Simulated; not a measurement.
# NiSbDy, r2SCAN: a self-consistent calculation at fixed positions

Program: an electronic-structure code (development build), plane waves with its own PAW datasets. The cell is strained, with displaced atoms. It was generated, and needn't be a real material.

## Input

Lengths are in Å, energies in eV and positions fractional. Keys for the starting density, mixing and convergence are left out.

```yaml
crystal:
  lattice:
    - [0.000157, 3.161685, 3.165654]
    - [3.168317, -0.005713, 3.171523]
    - [3.160312, 3.15955, 0.002292]
  atoms:
    - { symbol: Ni, position: [0.292483, 0.292929, 0.21076] }
    - { symbol: Sb, position: [0.963998, 0.988312, 0.046294] }
    - { symbol: Dy, position: [0.469811, 0.518525, 0.49177] }
kpoints:
  mp_grid: { grid: [5, 5, 5], shift: [0.5, 0.0, 0.5] }
magnetization:
  spin_polarized: true
scf:
  occupations: { method: gaussian, width: 0.0123 }
hamiltonian:
  pseudopotentials: { kind: paw }
  xc: r2scan
basis:
  ecutwfc: 500
```

## Result

- Free energy: -22964.9682 eV per cell, -7654.9894 eV per atom (its zero depends on the PAW datasets)
- Energy extrapolated to zero smearing: -22964.9680 eV per cell
- Valence electrons: 53
- k-points at the start of the run: 63
- Spin: collinear
- Total spin moment of the cell: about 5.0 μB

Electrons near each atom are the smooth valence density's integral over a sphere (radii in Å: Ni 1.38, Sb 1.40, Dy 1.40). The spheres may overlap, only waves up to 11 Å⁻¹ are summed, and the values aren't ionic charges. The spin moments are the program's own, from other spheres that don't overlap.

| Atom | Electrons | Spin moment, μB |
|---|---|---|
| Ni 1 | 17.92 | 0.01 |
| Sb 2 | 13.35 | -0.01 |
| Dy 3 | 17.92 | 4.89 |

Long-wave Fourier components of the smooth valence density, as its integral over the cell times exp(-iG·r), in electrons:

| h k l | d, Å | Re | Im |
|---|---|---|---|
| 0 1 0 | 3.662 | -7.80 | -11.9 |
| 1 1 1 | 3.653 | 0.52 | 12.6 |
| 1 0 0 | 3.653 | -7.86 | -14.7 |
| 0 0 1 | 3.650 | -0.68 | -18.1 |
| 1 1 0 | 3.167 | 9.84 | 10.9 |
| 0 1 1 | 3.164 | 8.02 | -2.52 |
| 1 0 1 | 3.163 | 7.86 | 2.80 |
| 1 2 1 | 2.241 | 26.0 | -5.48 |
| 1 -1 0 | 2.240 | 27.3 | 3.97 |
| 0 1 -1 | 2.240 | 25.7 | -4.94 |
| 2 1 1 | 2.237 | 25.3 | -1.54 |
| 1 0 -1 | 2.236 | 25.3 | -1.04 |
| 1 1 2 | 2.234 | 27.3 | -0.64 |
| 1 2 0 | 1.912 | 4.36 | 9.24 |

This state isn't known to be the ground state. An open f shell has many self-consistent states, and a run often ends in a higher one.
